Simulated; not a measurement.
# Cs2FeF5Na, a composed functional: a self-consistent calculation at fixed positions

Program: an electronic-structure code (development build), plane waves with its own PAW datasets. The cell is a crystal's, with a point defect. It was generated, and needn't be a real material.

## Input

Lengths are in Å, energies in eV and positions fractional. Keys for the starting density, mixing and convergence are left out.

```yaml
crystal:
  lattice:
    - [0.003836, 4.259535, 4.277022]
    - [4.27143, -0.00416, 4.285018]
    - [4.276149, 4.272249, -0.008878]
  atoms:
    - { symbol: Cs, position: [0.240166, 0.243871, 0.25998] }
    - { symbol: Cs, position: [0.739348, 0.771487, 0.737519] }
    - { symbol: Fe, position: [0.004816, 0.998338, 0.988969] }
    - { symbol: F, position: [0.774756, 0.218595, 0.23254] }
    - { symbol: F, position: [0.214432, 0.790427, 0.231254] }
    - { symbol: F, position: [0.222148, 0.774946, 0.775798] }
    - { symbol: F, position: [0.762304, 0.226006, 0.78145] }
    - { symbol: F, position: [0.788178, 0.777318, 0.218791] }
    - { symbol: Na, position: [0.507638, 0.481305, 0.506771] }
kpoints:
  mp_grid: { grid: [4, 4, 4], shift: [0.5, 0.5, 0.5] }
magnetization:
  spin_polarized: false
scf:
  occupations: { method: fermi_dirac, width: 0.1446 }
  lower_state_search: "off"
hamiltonian:
  pseudopotentials: { kind: paw }
  xc: { exchange: pbe, correlation: vwn5 }
basis:
  ecutwfc: 420
```

## Result

- Free energy: -21571.6935 eV per cell, -2396.8548 eV per atom (its zero depends on the PAW datasets)
- Energy extrapolated to zero smearing: -21571.5047 eV per cell
- Valence electrons: 78
- k-points at the start of the run: 32
- Spin: not polarised

Electrons near each atom are the smooth valence density's integral over a sphere (radii in Å: Cs 1.40, Fe 1.40, F 0.96, Na 1.40). The spheres may overlap, only waves up to 11 Å⁻¹ are summed, and the values aren't ionic charges.

| Atom | Electrons |
|---|---|
| Cs 1 | 6.75 |
| Cs 2 | 6.75 |
| Fe 3 | 16.35 |
| F 4 | 6.73 |
| F 5 | 6.74 |
| F 6 | 6.75 |
| F 7 | 6.74 |
| F 8 | 6.75 |
| Na 9 | 8.29 |

Long-wave Fourier components of the smooth valence density, as its integral over the cell times exp(-iG·r), in electrons:

| h k l | d, Å | Re | Im |
|---|---|---|---|
| 0 0 1 | 4.947 | 10.3 | -5.39 |
| 0 1 0 | 4.939 | 13.1 | 5.62 |
| 1 1 1 | 4.933 | 10.5 | 6.90 |
| 1 0 0 | 4.927 | 11.6 | 6.57 |
| 1 1 0 | 4.285 | 30.1 | 3.20 |
| 0 1 1 | 4.272 | 17.2 | 1.10 |
| 1 0 1 | 4.268 | 17.3 | -1.78 |
| 0 1 -1 | 3.030 | 19.6 | 2.64 |
| 1 0 -1 | 3.026 | 19.6 | 2.35 |
| 1 2 1 | 3.025 | 19.5 | 2.52 |
| 1 1 2 | 3.022 | 8.19 | 2.19 |
| 2 1 1 | 3.018 | 19.6 | 2.58 |
| 1 -1 0 | 3.016 | 8.63 | -2.46 |
| 1 1 -1 | 2.586 | 5.21 | -5.68 |

This state isn't known to be the ground state.
